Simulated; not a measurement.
# P8Co2, PBE: a self-consistent calculation at fixed positions

Program: an electronic-structure code (development build), plane waves with its own PAW datasets. The cell is a known structure type with other elements put in, at an estimated volume. It was generated, and needn't be a real material.

## Input

Lengths are in Å, energies in eV and positions fractional. Keys for the starting density, mixing and convergence are left out.

```yaml
crystal:
  lattice:
    - [5.016941, 0.0, 0.0]
    - [0.0, 4.959399, 0.0]
    - [-1.1052, 0.0, 7.256424]
  atoms:
    - { symbol: P, position: [0.7481, 0.2928, 0.7461] }
    - { symbol: P, position: [0.2519, 0.7928, 0.7539] }
    - { symbol: P, position: [0.2519, 0.7072, 0.2539] }
    - { symbol: P, position: [0.7481, 0.2072, 0.2461] }
    - { symbol: P, position: [0.6036, 0.8904, 0.4013] }
    - { symbol: P, position: [0.3964, 0.3904, 0.0987] }
    - { symbol: P, position: [0.3964, 0.1096, 0.5987] }
    - { symbol: P, position: [0.6036, 0.6096, 0.9013] }
    - { symbol: Co, position: [0.0, 0.0, 0.0] }
    - { symbol: Co, position: [0.0, 0.5, 0.5] }
kpoints:
  mp_grid: { grid: [4, 4, 3], shift: [0.5, 0.5, 0.5] }
magnetization:
  spin_polarized: false
scf:
  occupations: { method: fermi_dirac }
  lower_state_search: "off"
hamiltonian:
  pseudopotentials: { kind: paw }
  xc: pbe
basis:
  ecutwfc: 420
```

## Result

- Free energy: -16297.3992 eV per cell, -1629.7399 eV per atom (its zero depends on the PAW datasets)
- Energy extrapolated to zero smearing: -16297.3001 eV per cell
- Valence electrons: 74
- k-points at the start of the run: 12
- Spin: not polarised

Electrons near each atom are the smooth valence density's integral over a sphere (radii in Å: P 1.39, Co 1.39). The spheres may overlap, only waves up to 11 Å⁻¹ are summed, and the values aren't ionic charges.

| Atom | Electrons |
|---|---|
| P 1 | 4.82 |
| P 2 | 4.82 |
| P 3 | 4.82 |
| P 4 | 4.82 |
| P 5 | 4.95 |
| P 6 | 4.95 |
| P 7 | 4.95 |
| P 8 | 4.95 |
| Co 9 | 16.30 |
| Co 10 | 16.30 |

Long-wave Fourier components of the smooth valence density, as its integral over the cell times exp(-iG·r), in electrons:

| h k l | d, Å | Re | Im |
|---|---|---|---|
| 1 0 0 | 4.960 | 19.3 | 0.00 |
| 0 1 1 | 4.095 | 21.7 | 0.00 |
| 0 1 -1 | 4.095 | 21.7 | 0.00 |
| 0 0 2 | 3.628 | 20.8 | 0.00 |
| 1 1 0 | 3.507 | 5.37 | 0.00 |
| 1 -1 0 | 3.507 | -5.37 | 0.00 |
| 1 1 -1 | 3.298 | 26.0 | 0.00 |
| 1 -1 -1 | 3.298 | 26.0 | 0.00 |
| 1 0 -2 | 3.164 | 28.0 | 0.00 |
| 1 1 1 | 3.034 | 32.7 | 0.00 |
| 1 -1 1 | 3.034 | 32.7 | 0.00 |
| 0 1 2 | 2.928 | -4.22 | 0.00 |
| 0 1 -2 | 2.928 | 4.22 | 0.00 |
| 1 0 2 | 2.738 | 19.6 | 0.00 |

This state isn't known to be the ground state.
